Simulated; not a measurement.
# Ca3SiIr, a composed functional: a self-consistent calculation at fixed positions

Program: an electronic-structure code (development build), plane waves with its own PAW datasets. The cell is a known structure type with other elements put in, at an estimated volume. It was generated, and needn't be a real material.

## Input

Lengths are in Å, energies in eV and positions fractional. Keys for the starting density, mixing and convergence are left out.

```yaml
crystal:
  lattice:
    - [4.802285, 0.0, 0.0]
    - [0.0, 4.802285, 0.0]
    - [0.0, 0.0, 4.802285]
  atoms:
    - { symbol: Ca, position: [0.5, 0.0, 0.0] }
    - { symbol: Ca, position: [0.0, 0.5, 0.0] }
    - { symbol: Ca, position: [0.0, 0.0, 0.5] }
    - { symbol: Si, position: [0.5, 0.5, 0.5] }
    - { symbol: Ir, position: [0.0, 0.0, 0.0] }
kpoints:
  mp_grid: { grid: [2, 2, 2], shift: [0, 0, 0] }
magnetization:
  spin_polarized: false
scf:
  occupations: { method: gaussian, width: 0.0184 }
hamiltonian:
  pseudopotentials: { kind: paw }
  xc:
    exchange: pbe
    correlation: pbe
    exx: { coeff: 0.365, omega: 0.248 }
basis:
  ecutwfc: 420
```

## Result

The hybrid ran on the mesh above. Its free energy and density were then corrected to a 4×4×4 mesh, by adding the change that a PBE run showed between the two meshes.

- Free energy: -18025.0169 eV per cell, -3605.0034 eV per atom (its zero depends on the PAW datasets)
- Valence electrons: 51
- k-points at the start of the run: 4
- Spin: not polarised

Electrons near each atom are the smooth valence density's integral over a sphere (radii in Å: Ca 1.40, Si 1.40, Ir 1.40). The spheres may overlap, only waves up to 11 Å⁻¹ are summed, and the values aren't ionic charges.

| Atom | Electrons |
|---|---|
| Ca 1 | 8.97 |
| Ca 2 | 8.97 |
| Ca 3 | 8.97 |
| Si 4 | 2.93 |
| Ir 5 | 16.87 |

Long-wave Fourier components of the smooth valence density, as its integral over the cell times exp(-iG·r), in electrons:

| h k l | d, Å | Re | Im |
|---|---|---|---|
| 0 0 1 | 4.802 | 19.1 | 0.00 |
| 0 1 0 | 4.802 | 19.1 | 0.00 |
| 1 0 0 | 4.802 | 19.1 | 0.00 |
| 0 1 1 | 3.396 | 6.68 | 0.00 |
| 0 1 -1 | 3.396 | 6.68 | 0.00 |
| 1 0 1 | 3.396 | 6.68 | 0.00 |
| 1 0 -1 | 3.396 | 6.68 | 0.00 |
| 1 1 0 | 3.396 | 6.68 | 0.00 |
| 1 -1 0 | 3.396 | 6.68 | 0.00 |
| 1 1 1 | 2.773 | -7.17 | 0.00 |
| 1 1 -1 | 2.773 | -7.17 | 0.00 |
| 1 -1 1 | 2.773 | -7.17 | 0.00 |
| 1 -1 -1 | 2.773 | -7.17 | 0.00 |
| 0 0 2 | 2.401 | 21.7 | 0.00 |

A later search on this cell and these settings reached a state 3.8 meV per atom lower, so the state above isn't the ground state.
